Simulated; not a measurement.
# Al2HgSe4, PBE: a self-consistent calculation at fixed positions

Program: an electronic-structure code (development build), plane waves with its own PAW datasets. The cell is strained, with displaced atoms. It was generated, and needn't be a real material.

## Input

Lengths are in Å, energies in eV and positions fractional. Keys for the starting density, mixing and convergence are left out.

```yaml
crystal:
  lattice:
    - [0.05368, 5.612649, 0.116316]
    - [5.62421, 0.05368, -0.009636]
    - [2.84801, 2.723736, -5.276567]
  atoms:
    - { symbol: Al, position: [0.754347, 0.253798, 0.493099] }
    - { symbol: Hg, position: [0.002067, 0.000103, 0.004646] }
    - { symbol: Se, position: [0.40335, 0.413529, 0.72367] }
    - { symbol: Se, position: [0.582326, 0.124274, 0.277957] }
    - { symbol: Se, position: [0.86762, 0.866856, 0.721551] }
    - { symbol: Se, position: [0.133703, 0.605061, 0.276205] }
    - { symbol: Al, position: [0.506431, 0.494357, 0.990021] }
kpoints:
  mp_grid: { grid: [4, 4, 4], shift: [0.0, 0.0, 0.0] }
magnetization:
  spin_polarized: false
scf:
  occupations: { method: fermi_dirac, width: 0.0486 }
  lower_state_search: "off"
hamiltonian:
  pseudopotentials: { kind: paw }
  xc: pbe
basis:
  ecutwfc: 420
```

## Result

- Free energy: -36769.0794 eV per cell, -5252.7256 eV per atom (its zero depends on the PAW datasets)
- Energy extrapolated to zero smearing: -36769.0794 eV per cell
- Valence electrons: 90
- k-points at the start of the run: 36
- Spin: not polarised

Electrons near each atom are the smooth valence density's integral over a sphere (radii in Å: Al 1.40, Hg 1.40, Se 1.40). The spheres may overlap, only waves up to 11 Å⁻¹ are summed, and the values aren't ionic charges.

| Atom | Electrons |
|---|---|
| Al 1 | 2.41 |
| Hg 2 | 18.69 |
| Se 3 | 15.23 |
| Se 4 | 15.24 |
| Se 5 | 15.22 |
| Se 6 | 15.19 |
| Al 7 | 2.46 |

Long-wave Fourier components of the smooth valence density, as its integral over the cell times exp(-iG·r), in electrons:

| h k l | d, Å | Re | Im |
|---|---|---|---|
| 0 0 1 | 5.327 | 7.38 | -0.45 |
| 1 0 0 | 5.049 | 10.3 | 0.29 |
| 0 1 1 | 4.981 | 11.1 | -0.90 |
| 0 1 0 | 4.965 | 11.3 | 0.26 |
| 1 0 1 | 4.880 | 10.1 | -1.56 |
| 1 1 1 | 4.010 | 15.8 | -0.79 |
| 1 -1 0 | 3.933 | 15.5 | -0.55 |
| 1 1 0 | 3.245 | 14.2 | 44.2 |
| 1 -1 -1 | 3.213 | 15.9 | -44.2 |
| 1 1 2 | 3.163 | 14.3 | -44.4 |
| 1 -1 1 | 3.117 | 12.3 | 43.1 |
| 1 0 -1 | 3.058 | 17.3 | -0.70 |
| 0 1 2 | 3.008 | 16.4 | -2.19 |
| 0 1 -1 | 2.997 | 15.7 | 1.57 |

This state isn't known to be the ground state.
